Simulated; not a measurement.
# C6H9F3, r2SCAN: a self-consistent calculation at fixed positions

Program: an electronic-structure code (development build), plane waves with its own PAW datasets. The system is an isolated atom, molecule or cluster in a periodic box.

## Input

Lengths are in Å, energies in eV and positions fractional. Keys for the starting density, mixing and convergence are left out.

```yaml
crystal:
  lattice:
    - [11.174113, 0.0, 0.0]
    - [0.0, 13.394609, 0.0]
    - [0.0, 0.0, 12.037595]
  atoms:
    - { symbol: C, position: [0.624235517, 0.370008378, 0.553316947] }
    - { symbol: C, position: [0.566832613, 0.442626224, 0.50465632] }
    - { symbol: C, position: [0.549306066, 0.532535283, 0.559172686] }
    - { symbol: C, position: [0.526380944, 0.616287383, 0.470691677] }
    - { symbol: C, position: [0.406704778, 0.613235559, 0.416206135] }
    - { symbol: C, position: [0.552745661, 0.426544067, 0.372550008] }
    - { symbol: H, position: [0.630034286, 0.296357731, 0.527649114] }
    - { symbol: F, position: [0.644750703, 0.38076923, 0.670233484] }
    - { symbol: F, position: [0.640151039, 0.570941868, 0.612249791] }
    - { symbol: H, position: [0.473841388, 0.535043116, 0.605698433] }
    - { symbol: H, position: [0.597836412, 0.609971133, 0.408415579] }
    - { symbol: H, position: [0.545842566, 0.695813542, 0.509505058] }
    - { symbol: F, position: [0.355249297, 0.703642269, 0.412376996] }
    - { symbol: H, position: [0.367290477, 0.55625397, 0.468477436] }
    - { symbol: H, position: [0.414792993, 0.577046123, 0.333360846] }
    - { symbol: H, position: [0.595403033, 0.483916262, 0.329766516] }
    - { symbol: H, position: [0.591379314, 0.351215736, 0.356477382] }
    - { symbol: H, position: [0.457517125, 0.427285996, 0.363824007] }
kpoints:
  mp_grid: { grid: [1, 1, 1], shift: [0.0, 0.0, 0.0] }
magnetization:
  spin_polarized: false
scf:
  occupations: { method: fixed }
  lower_state_search: "off"
hamiltonian:
  pseudopotentials: { kind: paw }
  xc: r2scan
basis:
  ecutwfc: 500
```

## Result

- Free energy: -4079.6424 eV per cell, -226.6468 eV per atom (its zero depends on the PAW datasets)
- Valence electrons: 54
- k-points at the start of the run: 1
- Spin: not polarised

Electrons near each atom are the smooth valence density's integral over a sphere (radii in Å: C 1.06, H 0.66, F 0.96). The spheres may overlap, only waves up to 11 Å⁻¹ are summed, and the values aren't ionic charges.

| Atom | Electrons |
|---|---|
| C 1 | 4.77 |
| C 2 | 4.87 |
| C 3 | 5.45 |
| C 4 | 4.63 |
| C 5 | 5.05 |
| C 6 | 4.58 |
| H 7 | 0.94 |
| F 8 | 6.78 |
| F 9 | 6.95 |
| H 10 | 1.00 |
| H 11 | 0.89 |
| H 12 | 0.77 |
| F 13 | 6.88 |
| H 14 | 0.91 |
| H 15 | 0.87 |
| H 16 | 0.94 |
| H 17 | 0.85 |
| H 18 | 0.91 |

Long-wave Fourier components of the smooth valence density, as its integral over the cell times exp(-iG·r), in electrons:

| h k l | d, Å | Re | Im |
|---|---|---|---|
| 0 1 0 | 13.395 | -39.2 | 5.27 |
| 0 0 1 | 12.038 | -41.9 | 1.35 |
| 1 0 0 | 11.174 | -40.5 | 11.5 |
| 0 1 1 | 8.953 | 36.7 | -9.14 |
| 0 1 -1 | 8.953 | 23.6 | -3.50 |
| 1 1 0 | 8.580 | 41.3 | -15.6 |
| 1 -1 0 | 8.580 | 19.0 | -7.71 |
| 1 0 1 | 8.190 | 19.9 | -6.73 |
| 1 0 -1 | 8.190 | 43.9 | -8.06 |
| 1 1 1 | 6.987 | -27.6 | 11.6 |
| 1 1 -1 | 6.987 | -35.8 | 13.7 |
| 1 -1 1 | 6.987 | -3.75 | 5.50 |
| 1 -1 -1 | 6.987 | -27.1 | 1.21 |
| 0 2 0 | 6.697 | 9.73 | -2.75 |

This state isn't known to be the ground state.
